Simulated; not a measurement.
# Cl4N4Zr4, r2SCAN: a self-consistent calculation at fixed positions

Program: an electronic-structure code (development build), plane waves with its own PAW datasets. The cell is a slab in vacuum. It was generated, and needn't be a real material.

## Input

Lengths are in Å, energies in eV and positions fractional. Keys for the starting density, mixing and convergence are left out.

```yaml
crystal:
  lattice:
    - [6.166084, 0.0, 0.0]
    - [1.073435, -9.196145, 0.0]
    - [0.0, 0.0, 13.756091]
  atoms:
    - { symbol: Cl, position: [0.298572, 0.163871, 0.015985] }
    - { symbol: Cl, position: [0.815114, 0.116333, 0.142996] }
    - { symbol: Cl, position: [0.207539, 0.811743, 0.103793] }
    - { symbol: Cl, position: [0.706701, 0.769108, 0.241723] }
    - { symbol: "N", position: [0.903226, 0.590998, 0.078619] }
    - { symbol: "N", position: [0.406345, 0.552885, 0.202831] }
    - { symbol: "N", position: [0.605661, 0.373934, 0.047344] }
    - { symbol: "N", position: [0.127988, 0.33817, 0.171471] }
    - { symbol: Zr, position: [0.948995, 0.343911, 0.04752] }
    - { symbol: Zr, position: [0.456635, 0.309154, 0.185229] }
    - { symbol: Zr, position: [0.56644, 0.626292, 0.087144] }
    - { symbol: Zr, position: [0.070473, 0.582226, 0.206737] }
kpoints:
  mp_grid: { grid: [3, 2, 1], shift: [0.0, 0.0, 0.0] }
magnetization:
  spin_polarized: false
scf:
  occupations: { method: fermi_dirac, width: 0.0183 }
  lower_state_search: "off"
hamiltonian:
  pseudopotentials: { kind: paw }
  xc: r2scan
basis:
  ecutwfc: 500
```

## Result

- Free energy: -22668.1583 eV per cell, -1889.0132 eV per atom (its zero depends on the PAW datasets)
- Energy extrapolated to zero smearing: -22668.1583 eV per cell
- Valence electrons: 96
- k-points at the start of the run: 4
- Spin: not polarised

Electrons near each atom are the smooth valence density's integral over a sphere (radii in Å: Cl 1.28, N 1.02, Zr 1.40). The spheres may overlap, only waves up to 11 Å⁻¹ are summed, and the values aren't ionic charges.

| Atom | Electrons |
|---|---|
| Cl 1 | 6.23 |
| Cl 2 | 6.23 |
| Cl 3 | 6.23 |
| Cl 4 | 6.23 |
| N 5 | 4.92 |
| N 6 | 4.95 |
| N 7 | 4.78 |
| N 8 | 4.96 |
| Zr 9 | 10.13 |
| Zr 10 | 10.04 |
| Zr 11 | 10.12 |
| Zr 12 | 10.16 |

Long-wave Fourier components of the smooth valence density, as the integral over the cell of the density times exp(-iG·r), in electrons:

| h k l | d, Å | Re | Im |
|---|---|---|---|
| 0 0 1 | 13.756 | 58.2 | -60.7 |
| 0 1 0 | 9.196 | -29.8 | -6.76 |
| 0 1 1 | 7.645 | -15.1 | 10.8 |
| 0 1 -1 | 7.645 | -18.4 | -30.9 |
| 0 0 2 | 6.878 | -2.41 | -54.8 |
| 1 0 0 | 6.125 | -0.18 | -0.47 |
| 1 0 1 | 5.595 | 0.32 | 1.10 |
| 1 0 -1 | 5.595 | 1.75 | -0.75 |
| 0 1 2 | 5.508 | 0.30 | 7.87 |
| 0 1 -2 | 5.508 | 7.66 | -28.4 |
| 1 1 0 | 5.394 | -3.77 | -0.66 |
| 1 1 1 | 5.022 | 9.36 | -7.17 |
| 1 1 -1 | 5.022 | -7.82 | -11.7 |
| 1 -1 0 | 4.845 | 3.41 | 0.02 |

This state isn't known to be the ground state.
